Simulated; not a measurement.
# V4Zr2, r2SCAN: a self-consistent calculation at fixed positions

Program: an electronic-structure code (development build), plane waves with its own PAW datasets. The cell is a known structure type with other elements put in, at an estimated volume. It was generated, and needn't be a real material.

## Input

Lengths are in Å, energies in eV and positions fractional. Keys for the starting density, mixing and convergence are left out.

```yaml
crystal:
  lattice:
    - [0.0, 3.60649741, 3.60649741]
    - [3.60649741, 0.0, 3.60649741]
    - [3.60649741, 3.60649741, 0.0]
  atoms:
    - { symbol: V, position: [0.625, 0.625, 0.625] }
    - { symbol: V, position: [0.125, 0.625, 0.625] }
    - { symbol: V, position: [0.625, 0.625, 0.125] }
    - { symbol: V, position: [0.625, 0.125, 0.625] }
    - { symbol: Zr, position: [0.0, 0.0, 0.0] }
    - { symbol: Zr, position: [0.25, 0.25, 0.25] }
kpoints:
  mp_grid: { grid: [4, 4, 4], shift: [0.0, 0.0, 0.0] }
magnetization:
  spin_polarized: false
scf:
  occupations: { method: fermi_dirac }
  lower_state_search: "off"
hamiltonian:
  pseudopotentials: { kind: paw }
  xc: r2scan
basis:
  ecutwfc: 500
```

## Result

- Free energy: -20057.8828 eV per cell, -3342.9805 eV per atom (its zero depends on the PAW datasets)
- Energy extrapolated to zero smearing: -20057.7149 eV per cell
- Valence electrons: 76
- k-points at the start of the run: 8
- Spin: not polarised

Electrons near each atom are the smooth valence density's integral over a sphere (radii in Å: V 1.40, Zr 1.40). The spheres may overlap, only waves up to 11 Å⁻¹ are summed, and the values aren't ionic charges.

| Atom | Electrons |
|---|---|
| V 1 | 12.58 |
| V 2 | 12.58 |
| V 3 | 12.58 |
| V 4 | 12.58 |
| Zr 5 | 10.20 |
| Zr 6 | 10.20 |

Long-wave Fourier components of the smooth valence density, as its integral over the cell times exp(-iG·r), in electrons:

| h k l | d, Å | Re | Im |
|---|---|---|---|
| 0 0 1 | 4.164 | -6.27 | 6.27 |
| 0 1 0 | 4.164 | -6.27 | 6.27 |
| 1 0 0 | 4.164 | -6.27 | 6.27 |
| 1 1 1 | 4.164 | -6.27 | -6.27 |
| 0 1 -1 | 2.550 | 9.59 | 0.00 |
| 1 0 -1 | 2.550 | 9.59 | 0.00 |
| 1 1 2 | 2.550 | 9.59 | 0.00 |
| 1 2 1 | 2.550 | 9.59 | 0.00 |
| 1 -1 0 | 2.550 | 9.59 | 0.00 |
| 2 1 1 | 2.550 | 9.59 | 0.00 |
| 0 1 2 | 2.175 | 12.5 | 12.5 |
| 0 2 1 | 2.175 | 12.5 | 12.5 |
| 1 0 2 | 2.175 | 12.5 | 12.5 |
| 1 1 -1 | 2.175 | 12.5 | -12.5 |

This state isn't known to be the ground state.
